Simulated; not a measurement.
# Ni2Ga2Y, PBE: a self-consistent calculation at fixed positions

Program: an electronic-structure code (development build), plane waves with its own PAW datasets. The cell is a known structure type with other elements put in, then strained and with its atoms displaced. It was generated, and needn't be a real material.

## Input

Lengths are in Å, energies in eV and positions fractional. Keys for the starting density, mixing and convergence are left out.

```yaml
crystal:
  lattice:
    - [0.007412, 4.052595, 0.085652]
    - [4.046676, 0.007412, -0.239315]
    - [2.340377, 1.91786, -5.110431]
  atoms:
    - { symbol: Ni, position: [0.731526, 0.165814, 0.493775] }
    - { symbol: Ni, position: [0.257551, 0.700292, 0.555877] }
    - { symbol: Ga, position: [0.34023, 0.350057, 0.253027] }
    - { symbol: Ga, position: [0.669944, 0.637756, 0.725136] }
    - { symbol: "Y", position: [0.992647, 0.98635, 0.991818] }
kpoints:
  mp_grid: { grid: [5, 5, 4], shift: [0.0, 0.5, 0.5] }
magnetization:
  spin_polarized: false
scf:
  occupations: { method: fermi_dirac }
  lower_state_search: "off"
hamiltonian:
  pseudopotentials: { kind: paw }
  xc: pbe
basis:
  ecutwfc: 420
```

## Result

- Free energy: -23095.0492 eV per cell, -4619.0098 eV per atom (its zero depends on the PAW datasets)
- Energy extrapolated to zero smearing: -23094.9877 eV per cell
- Valence electrons: 73
- k-points at the start of the run: 50
- Spin: not polarised

Electrons near each atom are the smooth valence density's integral over a sphere (radii in Å: Ni 1.38, Ga 1.40, Y 1.40). The spheres may overlap, only waves up to 11 Å⁻¹ are summed, and the values aren't ionic charges.

| Atom | Electrons |
|---|---|
| Ni 1 | 18.11 |
| Ni 2 | 17.93 |
| Ga 3 | 12.27 |
| Ga 4 | 13.07 |
| Y 5 | 8.85 |

Long-wave Fourier components of the smooth valence density, as its integral over the cell times exp(-iG·r), in electrons:

| h k l | d, Å | Re | Im |
|---|---|---|---|
| 0 0 1 | 5.003 | -25.3 | 5.22 |
| 0 1 1 | 3.900 | -17.0 | -3.06 |
| 1 0 0 | 3.812 | -6.21 | 0.56 |
| 1 0 1 | 3.698 | -1.83 | -0.97 |
| 0 1 0 | 3.586 | -3.13 | 1.38 |
| 1 1 1 | 2.865 | -1.78 | -5.14 |
| 1 -1 0 | 2.844 | -2.29 | 8.64 |
| 0 1 2 | 2.736 | 29.6 | 4.46 |
| 1 0 -1 | 2.632 | 16.7 | -2.12 |
| 1 -1 -1 | 2.606 | 24.7 | -5.54 |
| 1 1 2 | 2.548 | 27.8 | 4.41 |
| 1 0 2 | 2.521 | 3.88 | 4.87 |
| 0 0 2 | 2.501 | 9.77 | -8.80 |
| 1 1 0 | 2.429 | 19.4 | 10.9 |

This state isn't known to be the ground state.
